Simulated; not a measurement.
# Lu5As4, PBE0: a self-consistent calculation at fixed positions

Program: an electronic-structure code (development build), plane waves with its own PAW datasets. The cell is a known structure type with other elements put in, then strained and with its atoms displaced. It was generated, and needn't be a real material.

## Input

Lengths are in Å, energies in eV and positions fractional. Keys for the starting density, mixing and convergence are left out.

```yaml
crystal:
  lattice:
    - [0.005781, -0.061511, 3.733755]
    - [5.14216, -5.075076, 1.962996]
    - [5.128373, 5.06707, -1.94648]
  atoms:
    - { symbol: Lu, position: [0.980687, 0.000247, 0.004441] }
    - { symbol: As, position: [0.289988, 0.766862, 0.335419] }
    - { symbol: As, position: [0.071296, 0.654703, 0.778917] }
    - { symbol: As, position: [0.71311, 0.235121, 0.659129] }
    - { symbol: As, position: [0.948923, 0.343096, 0.247153] }
    - { symbol: Lu, position: [0.334606, 0.941996, 0.674166] }
    - { symbol: Lu, position: [0.326509, 0.32736, 0.936241] }
    - { symbol: Lu, position: [0.630677, 0.064039, 0.326684] }
    - { symbol: Lu, position: [0.696249, 0.671082, 0.072124] }
kpoints:
  mp_grid: { grid: [3, 2, 2], shift: [0, 0, 0] }
magnetization:
  spin_polarized: false
scf:
  occupations: { method: fermi_dirac }
hamiltonian:
  pseudopotentials: { kind: paw }
  xc: pbe0
basis:
  ecutwfc: 420
```

## Result

The hybrid ran on the mesh above. Its free energy and density were then corrected to a 5×3×3 mesh, by adding the change that a PBE run showed between the two meshes.

- Free energy: -93084.5677 eV per cell, -10342.7297 eV per atom (its zero depends on the PAW datasets)
- Valence electrons: 185
- k-points at the start of the run: 8
- Spin: not polarised

Electrons near each atom are the smooth valence density's integral over a sphere (radii in Å: Lu 1.40, As 1.40). The spheres may overlap, only waves up to 11 Å⁻¹ are summed, and the values aren't ionic charges.

| Atom | Electrons |
|---|---|
| Lu 1 | 23.16 |
| As 2 | 14.33 |
| As 3 | 14.32 |
| As 4 | 14.31 |
| As 5 | 14.28 |
| Lu 6 | 23.04 |
| Lu 7 | 23.08 |
| Lu 8 | 23.09 |
| Lu 9 | 23.11 |

Long-wave Fourier components of the smooth valence density, as its integral over the cell times exp(-iG·r), in electrons:

| h k l | d, Å | Re | Im |
|---|---|---|---|
| 0 1 0 | 7.198 | 31.3 | -1.07 |
| 0 0 1 | 7.187 | 31.9 | -2.18 |
| 0 1 1 | 5.135 | -15.9 | 2.05 |
| 0 1 -1 | 5.038 | -19.8 | 1.91 |
| 0 2 0 | 3.599 | -5.54 | -1.19 |
| 0 0 2 | 3.594 | -9.96 | 1.01 |
| 1 1 -1 | 3.539 | -1.67 | 1.21 |
| 1 1 0 | 3.511 | 2.22 | 2.85 |
| 1 0 -1 | 3.504 | -10.6 | 1.49 |
| 1 0 0 | 3.462 | -3.35 | -0.39 |
| 0 2 1 | 3.243 | -13.1 | 0.15 |
| 0 1 2 | 3.240 | 10.4 | -3.22 |
| 0 2 -1 | 3.194 | 9.07 | -2.29 |
| 0 1 -2 | 3.191 | -14.0 | 1.23 |

This state isn't known to be the ground state.
